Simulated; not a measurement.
# Ag3Tl, a composed functional: a self-consistent calculation at fixed positions

Program: an electronic-structure code (development build), plane waves with its own PAW datasets. The cell is a known structure type with other elements put in, then strained and with its atoms displaced. It was generated, and needn't be a real material.

## Input

Lengths are in Å, energies in eV and positions fractional. Keys for the starting density, mixing and convergence are left out.

```yaml
crystal:
  lattice:
    - [4.397338, 0.003057, 0.017484]
    - [0.003057, 4.374398, 0.006088]
    - [0.017484, 0.006088, 4.412039]
  atoms:
    - { symbol: Ag, position: [0.008738, 0.476844, 0.495944] }
    - { symbol: Ag, position: [0.507493, 0.003938, 0.516964] }
    - { symbol: Ag, position: [0.497703, 0.498002, 0.991884] }
    - { symbol: Tl, position: [0.006751, 0.99699, 0.008913] }
kpoints:
  mp_grid: { grid: [3, 3, 3], shift: [0, 0, 0] }
magnetization:
  spin_polarized: false
scf:
  occupations: { method: gaussian, width: 0.0385 }
hamiltonian:
  pseudopotentials: { kind: paw }
  xc: { preset: r2scan0, exx: 0.337 }
basis:
  ecutwfc: 500
```

## Result

The hybrid ran on the mesh above. Its free energy and density were then corrected to a 4×4×4 mesh, by adding the change that an r2SCAN run showed between the two meshes.

- Free energy: -34264.2891 eV per cell, -8566.0723 eV per atom (its zero depends on the PAW datasets)
- Valence electrons: 70
- k-points at the start of the run: 14
- Spin: not polarised

Electrons near each atom are the smooth valence density's integral over a sphere (radii in Å: Ag 1.40, Tl 1.40). The spheres may overlap, only waves up to 11 Å⁻¹ are summed, and the values aren't ionic charges.

| Atom | Electrons |
|---|---|
| Ag 1 | 17.99 |
| Ag 2 | 18.00 |
| Ag 3 | 17.99 |
| Tl 4 | 11.29 |

Long-wave Fourier components of the smooth valence density, as its integral over the cell times exp(-iG·r), in electrons:

| h k l | d, Å | Re | Im |
|---|---|---|---|
| 0 0 1 | 4.412 | -6.06 | 1.53 |
| 1 0 0 | 4.397 | -6.13 | -0.75 |
| 0 1 0 | 4.374 | -5.96 | -2.66 |
| 1 0 1 | 3.127 | -5.95 | -3.19 |
| 0 1 1 | 3.111 | -5.86 | 2.84 |
| 1 1 0 | 3.103 | -5.72 | -0.06 |
| 1 0 -1 | 3.102 | -5.76 | 2.40 |
| 0 1 -1 | 3.102 | -5.86 | 1.54 |
| 1 -1 0 | 3.099 | -5.55 | 2.46 |
| 1 1 1 | 2.547 | 38.5 | -0.27 |
| 1 -1 1 | 2.540 | 38.5 | -3.42 |
| 1 -1 -1 | 2.532 | 38.3 | -2.11 |
| 1 1 -1 | 2.529 | 38.5 | 1.02 |
| 0 0 2 | 2.206 | 32.9 | -1.07 |

This state isn't known to be the ground state.
